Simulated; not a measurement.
# Ca2Al2S10, r2SCAN: a self-consistent calculation at fixed positions

Program: an electronic-structure code (development build), plane waves with its own PAW datasets. The cell is a known structure type with other elements put in, at an estimated volume. It was generated, and needn't be a real material.

## Input

Lengths are in Å, energies in eV and positions fractional. Keys for the starting density, mixing and convergence are left out.

```yaml
crystal:
  lattice:
    - [5.098119, 3.696604, 0.0]
    - [5.098119, -3.696604, 0.0]
    - [3.640391, 0.0, -7.792643]
  atoms:
    - { symbol: Ca, position: [0.5424, 0.4576, 0.75] }
    - { symbol: Ca, position: [0.4576, 0.5424, 0.25] }
    - { symbol: Al, position: [0.0, 0.0, 0.0] }
    - { symbol: Al, position: [0.0, 0.0, 0.5] }
    - { symbol: S, position: [0.9422, 0.0578, 0.75] }
    - { symbol: S, position: [0.0578, 0.9422, 0.25] }
    - { symbol: S, position: [0.7283, 0.2945, 0.0263] }
    - { symbol: S, position: [0.7055, 0.2717, 0.4737] }
    - { symbol: S, position: [0.2717, 0.7055, 0.9737] }
    - { symbol: S, position: [0.2945, 0.7283, 0.5263] }
    - { symbol: S, position: [0.7611, 0.7967, 0.113] }
    - { symbol: S, position: [0.2033, 0.2389, 0.387] }
    - { symbol: S, position: [0.2389, 0.2033, 0.887] }
    - { symbol: S, position: [0.7967, 0.7611, 0.613] }
kpoints:
  mp_grid: { grid: [3, 3, 3], shift: [0.0, 0.0, 0.5] }
magnetization:
  spin_polarized: false
scf:
  occupations: { method: gaussian, width: 0.014 }
  lower_state_search: "off"
hamiltonian:
  pseudopotentials: { kind: paw }
  xc: r2scan
basis:
  ecutwfc: 500
```

## Result

- Free energy: -13782.5638 eV per cell, -984.4688 eV per atom (its zero depends on the PAW datasets)
- Energy extrapolated to zero smearing: -13782.5632 eV per cell
- Valence electrons: 86
- k-points at the start of the run: 10
- Spin: not polarised

Electrons near each atom are the smooth valence density's integral over a sphere (radii in Å: Ca 1.40, Al 1.40, S 1.32). The spheres may overlap, only waves up to 11 Å⁻¹ are summed, and the values aren't ionic charges.

| Atom | Electrons |
|---|---|
| Ca 1 | 8.65 |
| Ca 2 | 8.65 |
| Al 3 | 4.06 |
| Al 4 | 4.06 |
| S 5 | 5.35 |
| S 6 | 5.35 |
| S 7 | 5.33 |
| S 8 | 5.33 |
| S 9 | 5.33 |
| S 10 | 5.33 |
| S 11 | 5.28 |
| S 12 | 5.28 |
| S 13 | 5.28 |
| S 14 | 5.28 |

Long-wave Fourier components of the smooth valence density, as its integral over the cell times exp(-iG·r), in electrons:

| h k l | d, Å | Re | Im |
|---|---|---|---|
| 0 1 0 | 5.772 | -3.48 | 0.00 |
| 1 0 0 | 5.772 | -3.48 | 0.00 |
| 0 1 1 | 5.367 | 4.45 | 0.00 |
| 1 0 1 | 5.367 | -4.45 | 0.00 |
| 1 1 0 | 4.619 | 27.2 | 0.00 |
| 0 1 -1 | 4.144 | -3.48 | 0.00 |
| 1 0 -1 | 4.144 | 3.48 | 0.00 |
| 1 1 2 | 3.901 | -2.36 | 0.00 |
| 0 0 2 | 3.896 | -2.45 | 0.00 |
| 0 1 2 | 3.717 | 19.4 | 0.00 |
| 1 0 2 | 3.717 | 19.4 | 0.00 |
| 1 -1 0 | 3.697 | 19.2 | 0.00 |
| 1 -1 1 | 3.340 | 3.13 | 0.00 |
| 1 -1 -1 | 3.340 | -3.13 | 0.00 |

This state isn't known to be the ground state.
